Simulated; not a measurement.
# Pd2YbSi2, PBE: a self-consistent calculation at fixed positions

Program: an electronic-structure code (development build), plane waves with its own PAW datasets. The cell is strained, with displaced atoms. It was generated, and needn't be a real material.

## Input

Lengths are in Å, energies in eV and positions fractional. Keys for the starting density, mixing and convergence are left out.

```yaml
crystal:
  lattice:
    - [0.069944, 4.086487, 0.159298]
    - [4.23109, 0.069944, -0.012216]
    - [2.165233, 1.886318, -4.954453]
  atoms:
    - { symbol: Pd, position: [0.762965, 0.201761, 0.530901] }
    - { symbol: Pd, position: [0.271554, 0.771091, 0.436739] }
    - { symbol: Yb, position: [0.972157, 0.078528, 0.962823] }
    - { symbol: Si, position: [0.392428, 0.404823, 0.184582] }
    - { symbol: Si, position: [0.629768, 0.56587, 0.777933] }
kpoints:
  mp_grid: { grid: [5, 5, 4], shift: [0.5, 0.0, 0.0] }
magnetization:
  spin_polarized: false
scf:
  occupations: { method: fermi_dirac }
  lower_state_search: "off"
hamiltonian:
  pseudopotentials: { kind: paw }
  xc: pbe
basis:
  ecutwfc: 420
```

## Result

- Free energy: -29015.0313 eV per cell, -5803.0063 eV per atom (its zero depends on the PAW datasets)
- Energy extrapolated to zero smearing: -29014.9479 eV per cell
- Valence electrons: 68
- k-points at the start of the run: 51
- Spin: not polarised

Electrons near each atom are the smooth valence density's integral over a sphere (radii in Å: Pd 1.40, Yb 1.40, Si 1.40). The spheres may overlap, only waves up to 11 Å⁻¹ are summed, and the values aren't ionic charges.

| Atom | Electrons |
|---|---|
| Pd 1 | 17.44 |
| Pd 2 | 17.40 |
| Yb 3 | 22.16 |
| Si 4 | 3.74 |
| Si 5 | 3.88 |

Long-wave Fourier components of the smooth valence density, as its integral over the cell times exp(-iG·r), in electrons:

| h k l | d, Å | Re | Im |
|---|---|---|---|
| 0 0 1 | 5.017 | -7.59 | 1.97 |
| 0 1 1 | 3.908 | 17.5 | -5.05 |
| 0 1 0 | 3.886 | 19.1 | -8.71 |
| 1 0 0 | 3.882 | 14.9 | 3.57 |
| 1 0 1 | 3.678 | 6.59 | 7.19 |
| 1 1 1 | 2.986 | -4.65 | -2.89 |
| 1 -1 0 | 2.886 | -7.38 | 13.9 |
| 1 0 -1 | 2.689 | 22.4 | -2.40 |
| 0 1 2 | 2.633 | 8.24 | -2.44 |
| 1 1 0 | 2.625 | 34.8 | -5.19 |
| 0 1 -1 | 2.613 | 1.17 | -9.83 |
| 1 -1 -1 | 2.569 | 32.7 | 0.36 |
| 1 1 2 | 2.510 | 32.9 | 5.57 |
| 0 0 2 | 2.508 | 28.2 | 9.69 |

This state isn't known to be the ground state.
